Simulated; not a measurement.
# Se4In2Tl2, PBE: a self-consistent calculation at fixed positions

Program: an electronic-structure code (development build), plane waves with its own PAW datasets. The cell is strained, with displaced atoms. It was generated, and needn't be a real material.

## Input

Lengths are in Å, energies in eV and positions fractional. Keys for the starting density, mixing and convergence are left out.

```yaml
crystal:
  lattice:
    - [-4.016013, 3.87278, 3.434569]
    - [4.078754, -3.972706, 3.625689]
    - [4.063062, 4.019755, -3.551974]
  atoms:
    - { symbol: Se, position: [0.649955, 0.158248, 0.837127] }
    - { symbol: Se, position: [0.115911, 0.278551, 0.503677] }
    - { symbol: Se, position: [0.316123, 0.788904, 0.115705] }
    - { symbol: Se, position: [0.816953, 0.67803, 0.463221] }
    - { symbol: In, position: [0.263991, 0.275303, 0.006308] }
    - { symbol: In, position: [0.684103, 0.690471, 0.963774] }
    - { symbol: Tl, position: [0.794034, 0.283884, 0.493798] }
    - { symbol: Tl, position: [0.232708, 0.741853, 0.479684] }
kpoints:
  mp_grid: { grid: [4, 4, 3], shift: [0.5, 0.5, 0.0] }
magnetization:
  spin_polarized: false
scf:
  occupations: { method: gaussian, width: 0.0208 }
  lower_state_search: "off"
hamiltonian:
  pseudopotentials: { kind: paw }
  xc: pbe
basis:
  ecutwfc: 420
```

## Result

- Free energy: -55959.1167 eV per cell, -6994.8896 eV per atom (its zero depends on the PAW datasets)
- Energy extrapolated to zero smearing: -55959.1167 eV per cell
- Valence electrons: 116
- k-points at the start of the run: 24
- Spin: not polarised

Electrons near each atom are the smooth valence density's integral over a sphere (radii in Å: Se 1.40, In 1.40, Tl 1.40). The spheres may overlap, only waves up to 11 Å⁻¹ are summed, and the values aren't ionic charges.

| Atom | Electrons |
|---|---|
| Se 1 | 14.89 |
| Se 2 | 15.39 |
| Se 3 | 14.87 |
| Se 4 | 14.99 |
| In 5 | 11.27 |
| In 6 | 11.26 |
| Tl 7 | 11.63 |
| Tl 8 | 11.34 |

Long-wave Fourier components of the smooth valence density, as the integral over the cell of the density times exp(-iG·r), in electrons:

| h k l | d, Å | Re | Im |
|---|---|---|---|
| 0 0 1 | 5.700 | -9.64 | 0.03 |
| 1 -1 0 | 5.631 | -11.1 | 4.15 |
| 0 1 0 | 5.381 | -5.80 | 0.30 |
| 0 1 -1 | 5.338 | -8.34 | -0.40 |
| 1 0 -1 | 5.285 | -14.8 | -2.13 |
| 1 0 0 | 5.185 | 1.00 | 0.78 |
| 1 -1 -1 | 4.070 | 5.95 | 1.87 |
| 1 -1 1 | 3.945 | 4.54 | -0.20 |
| 1 1 -1 | 3.529 | 14.4 | 9.20 |
| 1 -2 0 | 3.245 | -31.7 | 3.22 |
| 0 1 1 | 3.235 | 26.8 | 7.88 |
| 1 0 -2 | 3.228 | 40.5 | -4.46 |
| 0 1 -2 | 3.207 | -23.9 | 3.12 |
| 1 -2 1 | 3.203 | 30.2 | -0.28 |

This state isn't known to be the ground state.
